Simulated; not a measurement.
# CuO2Nb2, r2SCAN: a self-consistent calculation at fixed positions

Program: an electronic-structure code (development build), plane waves with its own PAW datasets. The cell is a known structure type with other elements put in, then strained and with its atoms displaced. It was generated, and needn't be a real material.

## Input

Lengths are in Å, energies in eV and positions fractional. Keys for the starting density, mixing and convergence are left out.

```yaml
crystal:
  lattice:
    - [0.008404, 2.966615, 0.000428]
    - [4.406571, 0.012726, 0.061151]
    - [2.141052, 1.488966, -4.799959]
  atoms:
    - { symbol: Cu, position: [0.997711, 0.999243, 0.003693] }
    - { symbol: O, position: [0.353019, 0.85714, 0.28] }
    - { symbol: O, position: [0.63609, 0.125507, 0.728149] }
    - { symbol: Nb, position: [0.345625, 0.355256, 0.285951] }
    - { symbol: Nb, position: [0.634396, 0.644138, 0.720809] }
kpoints:
  mp_grid: { grid: [6, 5, 4], shift: [0.0, 0.0, 0.5] }
magnetization:
  spin_polarized: false
scf:
  occupations: { method: fermi_dirac }
  lower_state_search: "off"
hamiltonian:
  pseudopotentials: { kind: paw }
  xc: r2scan
basis:
  ecutwfc: 500
```

## Result

- Free energy: -16894.7799 eV per cell, -3378.9560 eV per atom (its zero depends on the PAW datasets)
- Energy extrapolated to zero smearing: -16894.7435 eV per cell
- Valence electrons: 57
- k-points at the start of the run: 60
- Spin: not polarised

Electrons near each atom are the smooth valence density's integral over a sphere (radii in Å: Cu 1.40, O 0.95, Nb 1.40). The spheres may overlap, only waves up to 11 Å⁻¹ are summed, and the values aren't ionic charges.

| Atom | Electrons |
|---|---|
| Cu 1 | 19.18 |
| O 2 | 5.72 |
| O 3 | 5.73 |
| Nb 4 | 11.26 |
| Nb 5 | 11.27 |

Long-wave Fourier components of the smooth valence density, as its integral over the cell times exp(-iG·r), in electrons:

| h k l | d, Å | Re | Im |
|---|---|---|---|
| 0 0 1 | 4.829 | 11.4 | -0.27 |
| 0 1 0 | 4.051 | 11.9 | 0.42 |
| 0 1 1 | 3.967 | 11.1 | 0.11 |
| 1 0 0 | 2.836 | 1.18 | -0.47 |
| 1 0 1 | 2.836 | 0.50 | -0.51 |
| 0 1 -1 | 2.634 | 17.1 | 0.06 |
| 0 1 2 | 2.566 | 16.2 | -0.99 |
| 1 1 1 | 2.467 | 16.1 | -0.10 |
| 1 -1 0 | 2.454 | 16.0 | 0.93 |
| 0 0 2 | 2.415 | -3.35 | 0.15 |
| 1 1 0 | 2.211 | 11.3 | 0.20 |
| 0 2 1 | 2.203 | 28.3 | 0.24 |
| 1 -1 1 | 2.201 | 11.3 | -0.28 |
| 1 1 2 | 2.183 | 11.9 | -0.32 |

This state isn't known to be the ground state.
